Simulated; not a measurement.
# CrCl2, PBEsol: a self-consistent calculation at fixed positions

Program: an electronic-structure code (development build), plane waves with its own PAW datasets. The system is an isolated atom, molecule or cluster in a periodic box.

## Input

Lengths are in Å, energies in eV and positions fractional. Keys for the starting density, mixing and convergence are left out.

```yaml
crystal:
  lattice:
    - [16.102643, 0.0, 0.0]
    - [0.0, 16.102643, 0.0]
    - [0.0, 0.0, 16.102643]
  atoms:
    - { symbol: Cr, position: [0.5, 0.5, 0.5], spin: 3 }
    - { symbol: Cl, position: [0.5, 0.5, 0.650019098] }
    - { symbol: Cl, position: [0.5, 0.5, 0.349980902] }
kpoints:
  mp_grid: { grid: [1, 1, 1], shift: [0.0, 0.0, 0.0] }
magnetization:
  spin_polarized: true
scf:
  occupations: { method: gaussian, width: 0.0475 }
hamiltonian:
  pseudopotentials: { kind: paw }
  xc: pbesol
basis:
  ecutwfc: 420
```

## Result

- Free energy: -5470.2523 eV per cell, -1823.4174 eV per atom (its zero depends on the PAW datasets)
- Energy extrapolated to zero smearing: -5470.2389 eV per cell
- Valence electrons: 28
- k-points at the start of the run: 1
- Spin: collinear
- Total spin moment of the cell: about 4.0 μB

Electrons near each atom are the smooth valence density's integral over a sphere (radii in Å: Cr 1.40, Cl 1.28). The spheres may overlap, only waves up to 11 Å⁻¹ are summed, and the values aren't ionic charges. The spin moments are the program's own, from other spheres that don't overlap.

| Atom | Electrons | Spin moment, μB |
|---|---|---|
| Cr 1 | 12.68 | 3.51 |
| Cl 2 | 6.10 | -0.12 |
| Cl 3 | 6.10 | -0.12 |

Long-wave Fourier components of the smooth valence density, as its integral over the cell times exp(-iG·r), in electrons:

| h k l | d, Å | Re | Im |
|---|---|---|---|
| 0 0 1 | 16.103 | -21.6 | 0.00 |
| 0 1 0 | 16.103 | -27.4 | 0.00 |
| 1 0 0 | 16.103 | -27.4 | 0.00 |
| 0 1 1 | 11.386 | 21.2 | 0.00 |
| 0 1 -1 | 11.386 | 21.2 | 0.00 |
| 1 0 1 | 11.386 | 21.2 | 0.00 |
| 1 0 -1 | 11.386 | 21.2 | 0.00 |
| 1 1 0 | 11.386 | 26.8 | 0.00 |
| 1 -1 0 | 11.386 | 26.8 | 0.00 |
| 1 1 1 | 9.297 | -20.8 | 0.00 |
| 1 1 -1 | 9.297 | -20.8 | 0.00 |
| 1 -1 1 | 9.297 | -20.8 | 0.00 |
| 1 -1 -1 | 9.297 | -20.8 | 0.00 |
| 0 0 2 | 8.051 | 8.60 | 0.00 |

This state isn't known to be the ground state.
